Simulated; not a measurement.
# Sc5Au4Si6, PBE: a self-consistent calculation at fixed positions

Program: an electronic-structure code (development build), plane waves with its own PAW datasets. The cell is a known structure type with other elements put in, then strained and with its atoms displaced. It was generated, and needn't be a real material.

## Input

Lengths are in Å, energies in eV and positions fractional. Keys for the starting density, mixing and convergence are left out.

```yaml
crystal:
  lattice:
    - [-2.023128, 4.941957, 6.821331]
    - [4.105104, -0.002474, 0.019562]
    - [2.017244, 4.924175, -6.810326]
  atoms:
    - { symbol: Sc, position: [0.997168, 0.012285, 0.001994] }
    - { symbol: Sc, position: [0.287262, 0.301229, 0.735408] }
    - { symbol: Sc, position: [0.698262, 0.713416, 0.27172] }
    - { symbol: Sc, position: [0.675193, 0.483505, 0.642557] }
    - { symbol: Sc, position: [0.299322, 0.5138, 0.32561] }
    - { symbol: Au, position: [0.462384, 0.160832, 0.119192] }
    - { symbol: Au, position: [0.899389, 0.178065, 0.545033] }
    - { symbol: Au, position: [0.562064, 0.788821, 0.889813] }
    - { symbol: Au, position: [0.09156, 0.82949, 0.441199] }
    - { symbol: Si, position: [0.735579, 0.326425, 0.006607] }
    - { symbol: Si, position: [0.951492, 0.341231, 0.261407] }
    - { symbol: Si, position: [0.278345, 0.671949, 0.992293] }
    - { symbol: Si, position: [0.02606, 0.628134, 0.751238] }
    - { symbol: Si, position: [0.446526, 0.934177, 0.602512] }
    - { symbol: Si, position: [0.589245, 0.146923, 0.401911] }
kpoints:
  mp_grid: { grid: [3, 5, 3], shift: [0.5, 0.5, 0.5] }
magnetization:
  spin_polarized: false
scf:
  occupations: { method: fermi_dirac }
  lower_state_search: "off"
hamiltonian:
  pseudopotentials: { kind: paw }
  xc: pbe
basis:
  ecutwfc: 420
```

## Result

- Free energy: -67099.7560 eV per cell, -4473.3171 eV per atom (its zero depends on the PAW datasets)
- Energy extrapolated to zero smearing: -67099.6343 eV per cell
- Valence electrons: 155
- k-points at the start of the run: 23
- Spin: not polarised

Electrons near each atom are the smooth valence density's integral over a sphere (radii in Å: Sc 1.40, Au 1.40, Si 1.40). The spheres may overlap, only waves up to 11 Å⁻¹ are summed, and the values aren't ionic charges.

| Atom | Electrons |
|---|---|
| Sc 1 | 9.34 |
| Sc 2 | 9.49 |
| Sc 3 | 9.69 |
| Sc 4 | 9.64 |
| Sc 5 | 9.46 |
| Au 6 | 18.13 |
| Au 7 | 17.99 |
| Au 8 | 18.09 |
| Au 9 | 17.91 |
| Si 10 | 3.48 |
| Si 11 | 3.52 |
| Si 12 | 3.42 |
| Si 13 | 3.33 |
| Si 14 | 3.66 |
| Si 15 | 3.92 |

Long-wave Fourier components of the smooth valence density, as its integral over the cell times exp(-iG·r), in electrons:

| h k l | d, Å | Re | Im |
|---|---|---|---|
| 1 0 0 | 8.005 | -7.94 | 3.93 |
| 0 0 1 | 7.988 | -8.98 | -3.25 |
| 1 0 -1 | 6.825 | -27.0 | -0.57 |
| 1 0 1 | 4.933 | -37.1 | -1.10 |
| 2 0 -1 | 4.136 | 13.8 | 0.59 |
| 1 0 -2 | 4.128 | 14.7 | 1.06 |
| 2 0 0 | 4.002 | 18.8 | -5.50 |
| 0 0 2 | 3.994 | 13.9 | 1.25 |
| 0 1 0 | 3.941 | 10.7 | -0.09 |
| 1 -1 -1 | 3.921 | 17.9 | -1.51 |
| 1 -1 0 | 3.792 | 11.5 | 2.50 |
| 0 1 1 | 3.788 | 10.7 | -1.09 |
| 2 0 -2 | 3.413 | 3.02 | 2.69 |
| 1 1 0 | 3.326 | 7.71 | -0.94 |

This state isn't known to be the ground state.
